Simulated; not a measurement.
# Cl8Mo2Rb4, a composed functional: a self-consistent calculation at fixed positions

Program: an electronic-structure code (development build), plane waves with its own PAW datasets. The cell is a known structure type with other elements put in, at an estimated volume. It was generated, and needn't be a real material.

## Input

Lengths are in Å, energies in eV and positions fractional. Keys for the starting density, mixing and convergence are left out.

```yaml
crystal:
  lattice:
    - [0.0, 7.285298, 0.0]
    - [7.862291, -3.642649, 0.0]
    - [0.0, 0.0, -7.275175]
  atoms:
    - { symbol: Cl, position: [0.1496, 0.2992, 0.0] }
    - { symbol: Cl, position: [0.3504, 0.7008, 0.5] }
    - { symbol: Cl, position: [0.8504, 0.7008, 0.0] }
    - { symbol: Cl, position: [0.6496, 0.2992, 0.5] }
    - { symbol: Cl, position: [0.234, 0.0, 0.768] }
    - { symbol: Cl, position: [0.266, 0.0, 0.268] }
    - { symbol: Cl, position: [0.766, 0.0, 0.232] }
    - { symbol: Cl, position: [0.734, 0.0, 0.732] }
    - { symbol: Mo, position: [0.0, 0.0, 0.0] }
    - { symbol: Mo, position: [0.5, 0.0, 0.5] }
    - { symbol: Rb, position: [0.3584, 0.7168, 0.0] }
    - { symbol: Rb, position: [0.1416, 0.2832, 0.5] }
    - { symbol: Rb, position: [0.6416, 0.2832, 0.0] }
    - { symbol: Rb, position: [0.8584, 0.7168, 0.5] }
kpoints:
  mp_grid: { grid: [3, 3, 3], shift: [0.0, 0.5, 0.5] }
magnetization:
  spin_polarized: false
scf:
  occupations: { method: fermi_dirac }
  lower_state_search: "off"
hamiltonian:
  pseudopotentials: { kind: paw }
  xc: { exchange: { rpbe: 0.46, rpw86: 0.54 }, correlation: lyp }
basis:
  ecutwfc: 420
```

## Result

- Free energy: -31861.1345 eV per cell, -2275.7953 eV per atom (its zero depends on the PAW datasets)
- Energy extrapolated to zero smearing: -31860.8816 eV per cell
- Valence electrons: 120
- k-points at the start of the run: 8
- Spin: not polarised

Electrons near each atom are the smooth valence density's integral over a sphere (radii in Å: Cl 1.28, Mo 1.40, Rb 1.40). The spheres may overlap, only waves up to 11 Å⁻¹ are summed, and the values aren't ionic charges.

| Atom | Electrons |
|---|---|
| Cl 1 | 6.30 |
| Cl 2 | 6.30 |
| Cl 3 | 6.30 |
| Cl 4 | 6.30 |
| Cl 5 | 6.32 |
| Cl 6 | 6.32 |
| Cl 7 | 6.32 |
| Cl 8 | 6.32 |
| Mo 9 | 12.64 |
| Mo 10 | 12.64 |
| Rb 11 | 7.43 |
| Rb 12 | 7.43 |
| Rb 13 | 7.43 |
| Rb 14 | 7.43 |

Long-wave Fourier components of the smooth valence density, as its integral over the cell times exp(-iG·r), in electrons:

| h k l | d, Å | Re | Im |
|---|---|---|---|
| 0 1 0 | 7.862 | 36.6 | 0.00 |
| 1 0 1 | 4.892 | 18.9 | 0.00 |
| 1 0 -1 | 4.892 | 18.9 | 0.00 |
| 1 -1 1 | 4.892 | 18.9 | 0.00 |
| 1 -1 -1 | 4.892 | 18.9 | 0.00 |
| 0 2 0 | 3.931 | 2.40 | 0.00 |
| 1 1 1 | 3.673 | 19.8 | 0.00 |
| 1 1 -1 | 3.673 | 19.8 | 0.00 |
| 1 -2 1 | 3.673 | 19.8 | 0.00 |
| 1 -2 -1 | 3.673 | 19.8 | 0.00 |
| 2 -1 0 | 3.643 | 39.3 | 0.00 |
| 0 0 2 | 3.638 | 39.3 | 0.00 |
| 2 0 0 | 3.305 | -7.64 | 0.00 |
| 2 -2 0 | 3.305 | -7.64 | 0.00 |

This state isn't known to be the ground state.
